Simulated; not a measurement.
# B2Co4, PBE: a self-consistent calculation at fixed positions

Program: an electronic-structure code (development build), plane waves with its own PAW datasets. The cell is a known structure type with other elements put in, at an estimated volume. It was generated, and needn't be a real material.

## Input

Lengths are in Å, energies in eV and positions fractional. Keys for the starting density, mixing and convergence are left out.

```yaml
crystal:
  lattice:
    - [0.0, 2.976714, 2.976714]
    - [2.976714, 0.0, 2.976714]
    - [2.976714, 2.976714, 0.0]
  atoms:
    - { symbol: B, position: [0.0, 0.0, 0.0] }
    - { symbol: B, position: [0.25, 0.25, 0.25] }
    - { symbol: Co, position: [0.625, 0.625, 0.625] }
    - { symbol: Co, position: [0.125, 0.625, 0.625] }
    - { symbol: Co, position: [0.625, 0.625, 0.125] }
    - { symbol: Co, position: [0.625, 0.125, 0.625] }
kpoints:
  mp_grid: { grid: [5, 5, 5], shift: [0.0, 0.0, 0.0] }
magnetization:
  spin_polarized: false
scf:
  occupations: { method: fermi_dirac }
  lower_state_search: "off"
hamiltonian:
  pseudopotentials: { kind: paw }
  xc: pbe
basis:
  ecutwfc: 420
```

## Result

- Free energy: -20808.0629 eV per cell, -3468.0105 eV per atom (its zero depends on the PAW datasets)
- Energy extrapolated to zero smearing: -20807.9520 eV per cell
- Valence electrons: 74
- k-points at the start of the run: 10
- Spin: not polarised

Electrons near each atom are the smooth valence density's integral over a sphere (radii in Å: B 1.15, Co 1.39). The spheres may overlap, only waves up to 11 Å⁻¹ are summed, and the values aren't ionic charges.

| Atom | Electrons |
|---|---|
| B 1 | 2.41 |
| B 2 | 2.41 |
| Co 3 | 18.48 |
| Co 4 | 18.48 |
| Co 5 | 18.48 |
| Co 6 | 18.48 |

Long-wave Fourier components of the smooth valence density, as the integral over the cell of the density times exp(-iG·r), in electrons:

| h k l | d, Å | Re | Im |
|---|---|---|---|
| 0 1 0 | 3.437 | -17.5 | 17.5 |
| 1 0 0 | 3.437 | -17.5 | 17.5 |
| 1 1 1 | 3.437 | -17.5 | -17.5 |
| 0 0 1 | 3.437 | -17.5 | 17.5 |
| 1 2 1 | 2.105 | 0.99 | 0.00 |
| 2 1 1 | 2.105 | 0.99 | 0.00 |
| 0 1 -1 | 2.105 | 0.99 | 0.00 |
| 1 0 -1 | 2.105 | 0.99 | 0.00 |
| 1 1 2 | 2.105 | 0.99 | 0.00 |
| 1 -1 0 | 2.105 | 0.99 | 0.00 |
| 0 2 1 | 1.795 | 12.4 | 12.4 |
| 1 2 0 | 1.795 | 12.4 | 12.4 |
| 1 2 2 | 1.795 | 12.4 | -12.4 |
| 2 0 1 | 1.795 | 12.4 | 12.4 |

This state isn't known to be the ground state. Spin polarisation was switched off, and a magnetic state may lie much lower.
